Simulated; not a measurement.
# Rh2YO6H, PBE +U: a self-consistent calculation at fixed positions

Program: an electronic-structure code (development build), plane waves with its own PAW datasets. The cell is a known structure type with other elements put in, at an estimated volume. It was generated, and needn't be a real material.

## Input

Lengths are in Å, energies in eV and positions fractional. Keys for the starting density, mixing and convergence are left out.

```yaml
crystal:
  lattice:
    - [0.0, 3.642051, 3.642051]
    - [3.642051, 0.0, 3.642051]
    - [3.642051, 3.642051, 0.0]
  atoms:
    - { symbol: Rh, position: [0.25, 0.25, 0.25], spin: 1.0 }
    - { symbol: Rh, position: [0.75, 0.75, 0.75], spin: 1.0 }
    - { symbol: "Y", position: [0.5, 0.5, 0.5] }
    - { symbol: O, position: [0.75, 0.25, 0.25] }
    - { symbol: O, position: [0.25, 0.75, 0.25] }
    - { symbol: O, position: [0.25, 0.75, 0.75] }
    - { symbol: O, position: [0.75, 0.25, 0.75] }
    - { symbol: O, position: [0.25, 0.25, 0.75] }
    - { symbol: O, position: [0.75, 0.75, 0.25] }
    - { symbol: H, position: [0.0, 0.0, 0.0] }
kpoints:
  mp_grid: { grid: [4, 4, 4], shift: [0.0, 0.0, 0.0] }
magnetization:
  spin_polarized: true
scf:
  occupations: { method: gaussian, width: 0.1356 }
hamiltonian:
  pseudopotentials: { kind: paw }
  xc: pbe
  hubbard:
    sites: [{ species: Rh, l: d, u_eff: 1.23 }]
    projectors: all-electron-ortho-atomic
basis:
  ecutwfc: 420
```

## Result

- Free energy: -20047.9877 eV per cell, -2004.7988 eV per atom (its zero depends on the PAW datasets)
- Energy extrapolated to zero smearing: -20047.9176 eV per cell
- Valence electrons: 82
- k-points at the start of the run: 8
- Spin: collinear, with every site's spin moment under 0.01 μB

Electrons near each atom are the smooth valence density's integral over a sphere (radii in Å: Rh 1.40, Y 1.40, O 0.95, H 0.66). The spheres may overlap, only waves up to 11 Å⁻¹ are summed, and the values aren't ionic charges.

| Atom | Electrons |
|---|---|
| Rh 1 | 15.59 |
| Rh 2 | 15.59 |
| Y 3 | 12.19 |
| O 4 | 5.59 |
| O 5 | 5.59 |
| O 6 | 5.59 |
| O 7 | 5.59 |
| O 8 | 5.59 |
| O 9 | 5.59 |
| H 10 | 0.37 |

Long-wave Fourier components of the smooth valence density, as its integral over the cell times exp(-iG·r), in electrons:

| h k l | d, Å | Re | Im |
|---|---|---|---|
| 0 0 1 | 4.205 | -6.69 | 0.00 |
| 0 1 0 | 4.205 | -6.69 | 0.00 |
| 1 0 0 | 4.205 | -6.69 | 0.00 |
| 1 1 1 | 4.205 | -6.69 | 0.00 |
| 0 1 1 | 3.642 | -7.35 | 0.00 |
| 1 0 1 | 3.642 | -7.35 | 0.00 |
| 1 1 0 | 3.642 | -7.35 | 0.00 |
| 0 1 -1 | 2.575 | 15.4 | 0.00 |
| 1 0 -1 | 2.575 | 15.4 | 0.00 |
| 1 1 2 | 2.575 | 15.4 | 0.00 |
| 1 -1 0 | 2.575 | 15.4 | 0.00 |
| 1 2 1 | 2.575 | 15.4 | 0.00 |
| 2 1 1 | 2.575 | 15.4 | 0.00 |
| 0 1 2 | 2.196 | -3.14 | 0.00 |

A later search on this cell and these settings reached a state 148 meV per atom lower, so the state above isn't the ground state.
